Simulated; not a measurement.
# Se4As2, a composed functional: a self-consistent calculation at fixed positions

Program: an electronic-structure code (development build), plane waves with its own PAW datasets. The cell is a known structure type with other elements put in, then strained and with its atoms displaced. It was generated, and needn't be a real material.

## Input

Lengths are in Å, energies in eV and positions fractional. Keys for the starting density, mixing and convergence are left out.

```yaml
crystal:
  lattice:
    - [-0.035134, 4.576992, 0.001704]
    - [4.569161, -0.035134, 0.094833]
    - [2.099683, 2.267923, -7.942618]
  atoms:
    - { symbol: Se, position: [0.509845, 0.998693, 0.002406] }
    - { symbol: Se, position: [0.990561, 0.486762, 0.008034] }
    - { symbol: Se, position: [0.307812, 0.32663, 0.336721] }
    - { symbol: Se, position: [0.668944, 0.68611, 0.645947] }
    - { symbol: As, position: [0.156094, 0.145707, 0.720525] }
    - { symbol: As, position: [0.853888, 0.861928, 0.272877] }
kpoints:
  mp_grid: { grid: [4, 4, 3], shift: [0.5, 0.5, 0.0] }
magnetization:
  spin_polarized: false
scf:
  occupations: { method: fermi_dirac, width: 0.0189 }
  lower_state_search: "off"
hamiltonian:
  pseudopotentials: { kind: paw }
  xc: { exchange: { slater: 0.36, rpw86: 0.64 }, correlation: lyp }
basis:
  ecutwfc: 420
```

## Result

- Free energy: -31447.0196 eV per cell, -5241.1699 eV per atom (its zero depends on the PAW datasets)
- Energy extrapolated to zero smearing: -31447.0143 eV per cell
- Valence electrons: 94
- k-points at the start of the run: 24
- Spin: not polarised

Electrons near each atom are the smooth valence density's integral over a sphere (radii in Å: Se 1.40, As 1.40). The spheres may overlap, only waves up to 11 Å⁻¹ are summed, and the values aren't ionic charges.

| Atom | Electrons |
|---|---|
| Se 1 | 14.62 |
| Se 2 | 14.62 |
| Se 3 | 14.60 |
| Se 4 | 14.61 |
| As 5 | 13.39 |
| As 6 | 13.42 |

Long-wave Fourier components of the smooth valence density, as its integral over the cell times exp(-iG·r), in electrons:

| h k l | d, Å | Re | Im |
|---|---|---|---|
| 0 0 1 | 7.986 | 8.46 | -2.00 |
| 0 1 0 | 4.439 | 3.93 | -0.90 |
| 1 0 0 | 4.401 | 2.90 | 0.33 |
| 1 0 1 | 4.398 | 3.73 | -0.76 |
| 0 1 1 | 4.342 | 2.67 | -0.76 |
| 0 0 2 | 3.993 | -5.83 | -3.54 |
| 0 1 -1 | 3.539 | 4.54 | -2.67 |
| 1 0 -1 | 3.473 | 3.86 | 3.31 |
| 1 0 2 | 3.468 | 5.63 | 4.68 |
| 0 1 2 | 3.397 | 5.16 | 1.22 |
| 1 -1 0 | 3.257 | 20.6 | 3.49 |
| 1 1 1 | 3.208 | 20.3 | 0.99 |
| 1 -1 1 | 3.047 | -36.0 | -0.32 |
| 1 1 0 | 3.008 | -40.7 | -1.12 |

This state isn't known to be the ground state.
